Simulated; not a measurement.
# F6CdPt, PBE: a self-consistent calculation at fixed positions

Program: an electronic-structure code (development build), plane waves with its own PAW datasets. The cell is a known structure type with other elements put in, at an estimated volume. It was generated, and needn't be a real material.

## Input

Lengths are in Å, energies in eV and positions fractional. Keys for the starting density, mixing and convergence are left out.

```yaml
crystal:
  lattice:
    - [5.063087, 0.0, 0.0]
    - [-2.531543, 4.384763, 0.0]
    - [-2.531543, 1.461588, 4.7807]
  atoms:
    - { symbol: F, position: [0.25, 0.083, 0.751] }
    - { symbol: F, position: [0.917, 0.416, 0.751] }
    - { symbol: F, position: [0.584, 0.75, 0.751] }
    - { symbol: F, position: [0.75, 0.917, 0.249] }
    - { symbol: F, position: [0.083, 0.584, 0.249] }
    - { symbol: F, position: [0.416, 0.25, 0.249] }
    - { symbol: Cd, position: [0.5, 0.5, 0.5] }
    - { symbol: Pt, position: [0.0, 0.0, 0.0] }
kpoints:
  mp_grid: { grid: [4, 4, 4], shift: [0.0, 0.0, 0.0] }
magnetization:
  spin_polarized: false
scf:
  occupations: { method: fermi_dirac, width: 0.0165 }
  lower_state_search: "off"
hamiltonian:
  pseudopotentials: { kind: paw }
  xc: pbe
basis:
  ecutwfc: 420
```

## Result

- Free energy: -25623.1305 eV per cell, -3202.8913 eV per atom (its zero depends on the PAW datasets)
- Energy extrapolated to zero smearing: -25623.1305 eV per cell
- Valence electrons: 80
- k-points at the start of the run: 14
- Spin: not polarised

Electrons near each atom are the smooth valence density's integral over a sphere (radii in Å: F 0.96, Cd 1.40, Pt 1.40). The spheres may overlap, only waves up to 11 Å⁻¹ are summed, and the values aren't ionic charges.

| Atom | Electrons |
|---|---|
| F 1 | 6.67 |
| F 2 | 6.67 |
| F 3 | 6.67 |
| F 4 | 6.67 |
| F 5 | 6.67 |
| F 6 | 6.67 |
| Cd 7 | 19.11 |
| Pt 8 | 16.79 |

Long-wave Fourier components of the smooth valence density, as its integral over the cell times exp(-iG·r), in electrons:

| h k l | d, Å | Re | Im |
|---|---|---|---|
| 0 0 1 | 4.781 | -2.22 | 0.00 |
| 1 -1 -1 | 4.193 | -2.56 | 0.00 |
| 0 1 0 | 4.193 | -2.56 | 0.00 |
| 1 0 0 | 4.193 | -2.56 | 0.00 |
| 0 1 1 | 3.741 | 27.5 | 0.00 |
| 1 0 -1 | 3.741 | 27.5 | 0.00 |
| 1 -1 0 | 3.741 | 27.5 | 0.00 |
| 0 1 -1 | 2.776 | 22.5 | 0.00 |
| 1 0 1 | 2.776 | 22.5 | 0.00 |
| 1 -1 -2 | 2.776 | 22.5 | 0.00 |
| 1 -2 -1 | 2.531 | 6.21 | 0.00 |
| 2 -1 -1 | 2.531 | 6.21 | 0.00 |
| 1 1 0 | 2.531 | 6.21 | 0.00 |
| 0 1 2 | 2.400 | -3.03 | 0.00 |

This state isn't known to be the ground state.
